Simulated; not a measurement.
# AlO3, r2SCAN: a self-consistent calculation at fixed positions

Program: an electronic-structure code (development build), plane waves with its own PAW datasets. The system is an isolated atom, molecule or cluster in a periodic box.

## Input

Lengths are in Å, energies in eV and positions fractional. Keys for the starting density, mixing and convergence are left out.

```yaml
crystal:
  lattice:
    - [13.730649, 0.0, 0.0]
    - [0.0, 11.934146, 0.0]
    - [0.0, 0.0, 13.602474]
  atoms:
    - { symbol: Al, position: [0.496235701, 0.534185573, 0.476027161] }
    - { symbol: O, position: [0.404867797, 0.487255942, 0.408682813] }
    - { symbol: O, position: [0.595132203, 0.465814427, 0.438534114] }
    - { symbol: O, position: [0.476094184, 0.488578337, 0.591317187] }
kpoints:
  mp_grid: { grid: [1, 1, 1], shift: [0.0, 0.0, 0.0] }
magnetization:
  spin_polarized: false
scf:
  occupations: { method: fermi_dirac }
  lower_state_search: "off"
hamiltonian:
  pseudopotentials: { kind: paw }
  xc: r2scan
basis:
  ecutwfc: 500
```

## Result

- Free energy: -2236.1134 eV per cell, -559.0284 eV per atom (its zero depends on the PAW datasets)
- Energy extrapolated to zero smearing: -2235.9621 eV per cell
- Valence electrons: 21
- k-points at the start of the run: 1
- Spin: not polarised

Electrons near each atom are the smooth valence density's integral over a sphere (radii in Å: Al 1.40, O 0.95). The spheres may overlap, only waves up to 11 Å⁻¹ are summed, and the values aren't ionic charges.

| Atom | Electrons |
|---|---|
| Al 1 | 4.62 |
| O 2 | 5.45 |
| O 3 | 5.44 |
| O 4 | 5.42 |

Long-wave Fourier components of the smooth valence density, as its integral over the cell times exp(-iG·r), in electrons:

| h k l | d, Å | Re | Im |
|---|---|---|---|
| 1 0 0 | 13.731 | -18.3 | -0.99 |
| 0 0 1 | 13.602 | -18.0 | -2.62 |
| 0 1 0 | 11.934 | -20.2 | -1.97 |
| 1 0 1 | 9.663 | 15.6 | 2.13 |
| 1 0 -1 | 9.663 | 15.8 | -1.10 |
| 1 1 0 | 9.007 | 18.0 | 2.66 |
| 1 -1 0 | 9.007 | 17.2 | -0.61 |
| 0 1 1 | 8.971 | 16.8 | 4.20 |
| 0 1 -1 | 8.971 | 17.8 | -0.78 |
| 1 1 1 | 7.510 | -15.0 | -3.66 |
| 1 1 -1 | 7.510 | -15.9 | -0.30 |
| 1 -1 1 | 7.510 | -14.9 | -0.50 |
| 1 -1 -1 | 7.510 | -14.4 | 2.21 |
| 2 0 0 | 6.865 | 11.4 | 1.84 |

This state isn't known to be the ground state.
